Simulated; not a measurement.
# O4Ta4N4, PBE: a self-consistent calculation at fixed positions

Program: an electronic-structure code (development build), plane waves with its own PAW datasets. The cell is a slab in vacuum. It was generated, and needn't be a real material.

## Input

Lengths are in Å, energies in eV and positions fractional. Keys for the starting density, mixing and convergence are left out.

```yaml
crystal:
  lattice:
    - [6.747889, 0.0, 0.0]
    - [-1.113547, -3.728432, 0.0]
    - [0.0, 0.0, 15.355549]
  atoms:
    - { symbol: O, position: [0.530541, 0.255655, 0.333687] }
    - { symbol: O, position: [0.781915, 0.877868, 0.091367] }
    - { symbol: O, position: [0.875431, 0.437593, 0.216569] }
    - { symbol: O, position: [0.452254, 0.693665, 0.20822] }
    - { symbol: Ta, position: [0.463786, 0.702319, 0.333496] }
    - { symbol: Ta, position: [0.865123, 0.401362, 0.081942] }
    - { symbol: Ta, position: [0.879165, 0.404757, 0.339869] }
    - { symbol: Ta, position: [0.434847, 0.72443, 0.080838] }
    - { symbol: "N", position: [0.785371, 0.858698, 0.355201] }
    - { symbol: "N", position: [0.528589, 0.260777, 0.06788] }
    - { symbol: "N", position: [0.169983, 0.550716, 0.363747] }
    - { symbol: "N", position: [0.156934, 0.587448, 0.056411] }
kpoints:
  mp_grid: { grid: [3, 5, 1], shift: [0.0, 0.0, 0.0] }
magnetization:
  spin_polarized: false
scf:
  occupations: { method: fermi_dirac }
  lower_state_search: "off"
hamiltonian:
  pseudopotentials: { kind: paw }
  xc: pbe
basis:
  ecutwfc: 420
```

## Result

- Free energy: -43542.6336 eV per cell, -3628.5528 eV per atom (its zero depends on the PAW datasets)
- Energy extrapolated to zero smearing: -43542.6332 eV per cell
- Valence electrons: 96
- k-points at the start of the run: 8
- Spin: not polarised

Electrons near each atom are the smooth valence density's integral over a sphere (radii in Å: O 0.95, Ta 1.40, N 1.02). The spheres may overlap, only waves up to 11 Å⁻¹ are summed, and the values aren't ionic charges.

| Atom | Electrons |
|---|---|
| O 1 | 5.81 |
| O 2 | 5.77 |
| O 3 | 5.70 |
| O 4 | 5.74 |
| Ta 5 | 11.74 |
| Ta 6 | 11.44 |
| Ta 7 | 11.70 |
| Ta 8 | 11.76 |
| N 9 | 5.01 |
| N 10 | 4.97 |
| N 11 | 4.98 |
| N 12 | 5.09 |

Long-wave Fourier components of the smooth valence density, as the integral over the cell of the density times exp(-iG·r), in electrons:

| h k l | d, Å | Re | Im |
|---|---|---|---|
| 0 0 1 | 15.355 | 16.5 | -65.2 |
| 0 0 2 | 7.678 | -4.68 | -2.15 |
| 1 0 0 | 6.466 | -9.89 | 14.9 |
| 1 0 1 | 5.959 | 9.38 | 9.50 |
| 1 0 -1 | 5.959 | -13.7 | -5.63 |
| 0 0 3 | 5.119 | 29.1 | -30.4 |
| 1 0 2 | 4.946 | 4.31 | -2.98 |
| 1 0 -2 | 4.946 | 1.40 | -4.11 |
| 1 0 3 | 4.013 | 0.30 | 2.44 |
| 1 0 -3 | 4.013 | -7.80 | 1.77 |
| 0 0 4 | 3.839 | -24.2 | -39.1 |
| 0 1 0 | 3.728 | -24.3 | 9.99 |
| 1 -1 0 | 3.724 | -21.1 | 15.6 |
| 0 1 1 | 3.623 | 4.09 | 20.6 |

This state isn't known to be the ground state.
